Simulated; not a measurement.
# Sn2P2O6H2, BLYP: a self-consistent calculation at fixed positions

Program: an electronic-structure code (development build), plane waves with its own PAW datasets. The cell is disordered. It was generated, and needn't be a real material.

## Input

Lengths are in Å, energies in eV and positions fractional. Keys for the starting density, mixing and convergence are left out.

```yaml
crystal:
  lattice:
    - [5.376873, 0.219022, 0.77146]
    - [0.046822, 5.77828, 0.720187]
    - [0.066356, -0.078813, 6.266538]
  atoms:
    - { symbol: Sn, position: [0.102906, 0.646464, 0.201983] }
    - { symbol: Sn, position: [0.644778, 0.489027, 0.601048] }
    - { symbol: P, position: [0.846364, 0.01434, 0.483036] }
    - { symbol: P, position: [0.284754, 0.085089, 0.66257] }
    - { symbol: O, position: [0.469773, 0.968971, 0.004682] }
    - { symbol: O, position: [0.842192, 0.8305, 0.866745] }
    - { symbol: O, position: [0.62934, 0.528324, 0.119243] }
    - { symbol: O, position: [0.154433, 0.682864, 0.620681] }
    - { symbol: O, position: [1.9e-05, 0.414056, 0.873962] }
    - { symbol: O, position: [0.480053, 0.865188, 0.346291] }
    - { symbol: H, position: [0.837781, 0.153698, 0.130095] }
    - { symbol: H, position: [0.345832, 0.6982, 0.846868] }
kpoints:
  mp_grid: { grid: [4, 3, 3], shift: [0.0, 0.0, 0.0] }
magnetization:
  spin_polarized: false
scf:
  occupations: { method: tetrahedron }
  lower_state_search: "off"
hamiltonian:
  pseudopotentials: { kind: paw }
  xc: blyp
basis:
  ecutwfc: 420
```

## Result

- Free energy: -17021.9067 eV per cell, -1418.4922 eV per atom (its zero depends on the PAW datasets)
- Valence electrons: 76
- k-points at the start of the run: 19
- Spin: not polarised

Electrons near each atom are the smooth valence density's integral over a sphere (radii in Å: Sn 1.40, P 1.39, O 0.95, H 0.66). The spheres may overlap, only waves up to 11 Å⁻¹ are summed, and the values aren't ionic charges.

| Atom | Electrons |
|---|---|
| Sn 1 | 11.82 |
| Sn 2 | 11.85 |
| P 3 | 3.85 |
| P 4 | 3.69 |
| O 5 | 5.19 |
| O 6 | 5.20 |
| O 7 | 5.23 |
| O 8 | 5.29 |
| O 9 | 5.24 |
| O 10 | 5.28 |
| H 11 | 0.42 |
| H 12 | 0.44 |

Long-wave Fourier components of the smooth valence density, as its integral over the cell times exp(-iG·r), in electrons:

| h k l | d, Å | Re | Im |
|---|---|---|---|
| 0 0 1 | 6.162 | -0.38 | 1.96 |
| 0 1 0 | 5.780 | -12.3 | 19.5 |
| 1 0 0 | 5.367 | 0.21 | 4.07 |
| 0 1 1 | 4.450 | 9.47 | 0.04 |
| 1 0 1 | 4.375 | -0.51 | 0.80 |
| 1 1 0 | 4.034 | -0.94 | -1.67 |
| 0 1 -1 | 4.015 | -5.31 | 2.16 |
| 1 -1 0 | 3.839 | -11.4 | -7.88 |
| 1 0 -1 | 3.783 | 9.69 | -2.80 |
| 1 1 1 | 3.696 | -7.77 | 2.82 |
| 1 -1 1 | 3.313 | -0.82 | 12.4 |
| 1 -1 -1 | 3.207 | -7.41 | -5.52 |
| 1 1 -1 | 3.125 | -14.5 | 2.60 |
| 0 0 2 | 3.081 | -0.71 | -9.80 |

This state isn't known to be the ground state.
